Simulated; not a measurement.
# NiCrP2O7, r2SCAN: a self-consistent calculation at fixed positions

Program: an electronic-structure code (development build), plane waves with its own PAW datasets. The cell is a known structure type with other elements put in, at an estimated volume, with no exact symmetry. It was generated, and needn't be a real material.

## Input

Lengths are in Å, energies in eV and positions fractional. Keys for the starting density, mixing and convergence are left out.

```yaml
crystal:
  lattice:
    - [1.70026983, -4.13174535, 0.0]
    - [2.59743791, 2.0661563, 4.10841071]
    - [-2.57459972, -2.06559005, 4.10841071]
  atoms:
    - { symbol: Ni, position: [0.7229, 0.9193, 0.5309] }
    - { symbol: Cr, position: [0.7262, 0.2909, 0.905] }
    - { symbol: P, position: [0.312, 0.403, 0.425] }
    - { symbol: P, position: [0.134, 0.809, 0.019] }
    - { symbol: O, position: [0.005, 0.249, 0.598] }
    - { symbol: O, position: [0.481, 0.265, 0.261] }
    - { symbol: O, position: [0.507, 0.54, 0.583] }
    - { symbol: O, position: [0.222, 0.533, 0.15] }
    - { symbol: O, position: [0.447, 0.995, 0.846] }
    - { symbol: O, position: [0.963, 0.659, 0.87] }
    - { symbol: O, position: [0.94, 0.973, 0.145] }
kpoints:
  mp_grid: { grid: [4, 4, 4], shift: [0.0, 0.0, 0.5] }
magnetization:
  spin_polarized: false
scf:
  occupations: { method: fermi_dirac, width: 0.0871 }
  lower_state_search: "off"
hamiltonian:
  pseudopotentials: { kind: paw }
  xc: r2scan
basis:
  ecutwfc: 500
```

## Result

- Free energy: -14724.8136 eV per cell, -1338.6194 eV per atom (its zero depends on the PAW datasets)
- Energy extrapolated to zero smearing: -14724.6156 eV per cell
- Valence electrons: 84
- k-points at the start of the run: 32
- Spin: not polarised

Electrons near each atom are the smooth valence density's integral over a sphere (radii in Å: Ni 1.38, Cr 1.40, P 1.39, O 0.95). The spheres may overlap, only waves up to 11 Å⁻¹ are summed, and the values aren't ionic charges.

| Atom | Electrons |
|---|---|
| Ni 1 | 17.48 |
| Cr 2 | 13.65 |
| P 3 | 10.34 |
| P 4 | 9.96 |
| O 5 | 6.03 |
| O 6 | 6.08 |
| O 7 | 5.94 |
| O 8 | 6.03 |
| O 9 | 5.96 |
| O 10 | 6.06 |
| O 11 | 5.95 |

Long-wave Fourier components of the smooth valence density, as its integral over the cell times exp(-iG·r), in electrons:

| h k l | d, Å | Re | Im |
|---|---|---|---|
| 0 1 0 | 5.033 | 6.34 | -5.19 |
| 0 0 1 | 5.021 | -1.86 | 8.08 |
| 1 0 0 | 4.289 | -2.76 | 17.4 |
| 0 1 1 | 4.108 | -7.64 | -2.48 |
| 1 -1 0 | 3.691 | -1.02 | 9.48 |
| 1 0 1 | 3.691 | -4.23 | -7.87 |
| 0 1 -1 | 3.178 | -6.58 | -6.64 |
| 1 -1 1 | 2.984 | -18.3 | -32.2 |
| 1 1 1 | 2.970 | 23.1 | -5.37 |
| 1 -1 -1 | 2.965 | -19.4 | -12.5 |
| 1 1 0 | 2.958 | 2.19 | 18.5 |
| 1 0 -1 | 2.953 | 17.4 | -6.74 |
| 0 2 1 | 2.518 | -7.30 | -11.5 |
| 0 2 0 | 2.517 | 4.22 | 11.3 |

This state isn't known to be the ground state.
